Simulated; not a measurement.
# SnFeF6, HSE06: a self-consistent calculation at fixed positions

Program: an electronic-structure code (development build), plane waves with its own PAW datasets. The cell is a known structure type with other elements put in, at an estimated volume. It was generated, and needn't be a real material.

## Input

Lengths are in Å, energies in eV and positions fractional. Keys for the starting density, mixing and convergence are left out.

```yaml
crystal:
  lattice:
    - [2.690622, 4.660286, 0.0]
    - [-2.690622, 4.660286, 0.0]
    - [0.0, -3.106857, 4.686953]
  atoms:
    - { symbol: Sn, position: [0.0, 0.0, 0.0] }
    - { symbol: Fe, position: [0.5, 0.5, 0.5] }
    - { symbol: F, position: [0.421, 0.809, 0.249] }
    - { symbol: F, position: [0.019, 0.421, 0.249] }
    - { symbol: F, position: [0.809, 0.019, 0.249] }
    - { symbol: F, position: [0.579, 0.191, 0.751] }
    - { symbol: F, position: [0.981, 0.579, 0.751] }
    - { symbol: F, position: [0.191, 0.981, 0.751] }
kpoints:
  mp_grid: { grid: [2, 2, 2], shift: [0, 0, 0] }
magnetization:
  spin_polarized: false
scf:
  occupations: { method: gaussian, width: 0.077 }
hamiltonian:
  pseudopotentials: { kind: paw }
  xc: hse06
basis:
  ecutwfc: 420
```

## Result

The hybrid ran on the mesh above. Its free energy and density were then corrected to a 4×4×4 mesh, by adding the change that a PBE run showed between the two meshes.

- Free energy: -15353.7931 eV per cell, -1919.2241 eV per atom (its zero depends on the PAW datasets)
- Valence electrons: 72
- k-points at the start of the run: 4
- Spin: not polarised

Electrons near each atom are the smooth valence density's integral over a sphere (radii in Å: Sn 1.40, Fe 1.40, F 0.96). The spheres may overlap, only waves up to 11 Å⁻¹ are summed, and the values aren't ionic charges.

| Atom | Electrons |
|---|---|
| Sn 1 | 12.43 |
| Fe 2 | 14.38 |
| F 3 | 6.70 |
| F 4 | 6.70 |
| F 5 | 6.70 |
| F 6 | 6.70 |
| F 7 | 6.70 |
| F 8 | 6.70 |

Long-wave Fourier components of the smooth valence density, as its integral over the cell times exp(-iG·r), in electrons:

| h k l | d, Å | Re | Im |
|---|---|---|---|
| 0 0 1 | 4.687 | -2.60 | 0.00 |
| 0 1 0 | 4.424 | 3.14 | 0.00 |
| 1 1 -1 | 4.424 | 3.14 | 0.00 |
| 1 0 0 | 4.424 | 3.14 | 0.00 |
| 0 1 -1 | 3.884 | 17.8 | 0.00 |
| 1 1 0 | 3.884 | 17.8 | 0.00 |
| 1 0 -1 | 3.884 | 17.8 | 0.00 |
| 0 1 1 | 2.806 | 22.0 | 0.00 |
| 1 0 1 | 2.806 | 22.0 | 0.00 |
| 1 1 -2 | 2.806 | 22.0 | 0.00 |
| 1 2 -1 | 2.691 | 4.19 | 0.00 |
| 1 -1 0 | 2.691 | 4.19 | 0.00 |
| 2 1 -1 | 2.691 | 4.19 | 0.00 |
| 0 1 -2 | 2.408 | -7.88 | 0.00 |

This state isn't known to be the ground state.
